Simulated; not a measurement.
# Ti2N2Br2, RPBE with spin-orbit coupling: a self-consistent calculation at fixed positions

Program: an electronic-structure code (development build), plane waves with its own PAW datasets. The cell matches entry 1537489 of the Crystallography Open Database, at 0.990 times its volume per atom.

## Input

Lengths are in Å, energies in eV and positions fractional. Keys for the starting density, mixing and convergence are left out.

```yaml
crystal:
  lattice:
    - [3.914072, 0.0, 0.0]
    - [0.0, 3.337975, 0.0]
    - [0.0, 0.0, 8.30457]
  atoms:
    - { symbol: Ti, position: [0.0, 0.5, 0.08] }
    - { symbol: Ti, position: [0.5, 0.0, 0.92] }
    - { symbol: "N", position: [0.0, 0.0, 0.95] }
    - { symbol: "N", position: [0.5, 0.5, 0.05] }
    - { symbol: Br, position: [0.0, 0.0, 0.33] }
    - { symbol: Br, position: [0.5, 0.5, 0.67] }
kpoints:
  mp_grid: { grid: [5, 5, 2], shift: [0.0, 0.0, 0.0] }
magnetization:
  noncollinear: true
  spin_orbit: true
scf:
  occupations: { method: methfessel_paxton, width: 0.013 }
hamiltonian:
  pseudopotentials: { kind: paw_fr }
  xc: rpbe
basis:
  ecutwfc: 420
```

## Result

- Free energy: -11366.7732 eV per cell, -1894.4622 eV per atom (its zero depends on the PAW datasets)
- Energy extrapolated to zero smearing: -11366.7732 eV per cell
- Valence electrons: 48
- k-points at the start of the run: 18
- Spin: spinor wavefunctions, with every site's spin moment under 0.01 μB

Electrons near each atom are the smooth valence density's integral over a sphere (radii in Å: Ti 1.40, N 1.02, Br 1.40). The spheres may overlap, only waves up to 11 Å⁻¹ are summed, and the values aren't ionic charges.

| Atom | Electrons |
|---|---|
| Ti 1 | 11.69 |
| Ti 2 | 11.69 |
| N 3 | 5.06 |
| N 4 | 5.06 |
| Br 5 | 6.10 |
| Br 6 | 6.10 |

Long-wave Fourier components of the smooth valence density, as its integral over the cell times exp(-iG·r), in electrons:

| h k l | d, Å | Re | Im |
|---|---|---|---|
| 0 0 1 | 8.305 | 22.3 | 0.00 |
| 0 0 2 | 4.152 | 11.4 | 0.00 |
| 1 0 1 | 3.541 | 0.00 | -11.8 |
| 1 0 -1 | 3.541 | 0.00 | 11.8 |
| 0 1 1 | 3.097 | 0.00 | 3.90 |
| 0 1 -1 | 3.097 | 0.00 | -3.90 |
| 1 0 2 | 2.848 | 0.00 | -3.53 |
| 1 0 -2 | 2.848 | 0.00 | 3.53 |
| 0 0 3 | 2.768 | 9.71 | 0.00 |
| 0 1 2 | 2.602 | 0.00 | 17.9 |
| 0 1 -2 | 2.602 | 0.00 | -17.9 |
| 1 1 0 | 2.540 | -2.60 | 0.00 |
| 1 -1 0 | 2.540 | -2.60 | 0.00 |
| 1 1 1 | 2.429 | -6.73 | 0.00 |

This state isn't known to be the ground state.
